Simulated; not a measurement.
# YGa2Rh2, a composed functional: a self-consistent calculation at fixed positions

Program: an electronic-structure code (development build), plane waves with its own PAW datasets. The cell is a known structure type with other elements put in, at an estimated volume. It was generated, and needn't be a real material.

## Input

Lengths are in Å, energies in eV and positions fractional. Keys for the starting density, mixing and convergence are left out.

```yaml
crystal:
  lattice:
    - [0.0, 4.164577, 0.0]
    - [4.164577, 0.0, 0.0]
    - [2.082289, 2.082289, -5.124362]
  atoms:
    - { symbol: "Y", position: [0.0, 0.0, 0.0] }
    - { symbol: Ga, position: [0.375, 0.375, 0.25] }
    - { symbol: Ga, position: [0.625, 0.625, 0.75] }
    - { symbol: Rh, position: [0.75, 0.25, 0.5] }
    - { symbol: Rh, position: [0.25, 0.75, 0.5] }
kpoints:
  mp_grid: { grid: [5, 5, 4], shift: [0.0, 0.0, 0.0] }
magnetization:
  spin_polarized: false
scf:
  occupations: { method: gaussian, width: 0.0573 }
  lower_state_search: "off"
hamiltonian:
  pseudopotentials: { kind: paw }
  xc: { exchange: { rpw86: 0.77, slater: 0.23 }, correlation: lyp }
basis:
  ecutwfc: 420
```

## Result

- Free energy: -24196.3810 eV per cell, -4839.2762 eV per atom (its zero depends on the PAW datasets)
- Energy extrapolated to zero smearing: -24196.3774 eV per cell
- Valence electrons: 71
- k-points at the start of the run: 33
- Spin: not polarised

Electrons near each atom are the smooth valence density's integral over a sphere (radii in Å: Y 1.40, Ga 1.40, Rh 1.40). The spheres may overlap, only waves up to 11 Å⁻¹ are summed, and the values aren't ionic charges.

| Atom | Electrons |
|---|---|
| Y 1 | 8.82 |
| Ga 2 | 12.62 |
| Ga 3 | 12.62 |
| Rh 4 | 16.46 |
| Rh 5 | 16.46 |

Long-wave Fourier components of the smooth valence density, as its integral over the cell times exp(-iG·r), in electrons:

| h k l | d, Å | Re | Im |
|---|---|---|---|
| 0 0 1 | 5.124 | -20.7 | 0.00 |
| 0 1 0 | 3.858 | -7.86 | 0.00 |
| 0 1 1 | 3.858 | -7.86 | 0.00 |
| 1 0 1 | 3.858 | -7.86 | 0.00 |
| 1 0 0 | 3.858 | -7.86 | 0.00 |
| 1 1 1 | 2.945 | 1.99 | 0.00 |
| 1 -1 0 | 2.945 | 2.01 | 0.00 |
| 0 1 2 | 2.641 | 16.4 | 0.00 |
| 0 1 -1 | 2.641 | 16.4 | 0.00 |
| 1 0 2 | 2.641 | 16.4 | 0.00 |
| 1 0 -1 | 2.641 | 16.4 | 0.00 |
| 0 0 2 | 2.562 | 5.94 | 0.00 |
| 1 1 0 | 2.553 | 22.6 | 0.00 |
| 1 1 2 | 2.553 | 22.6 | 0.00 |

This state isn't known to be the ground state.
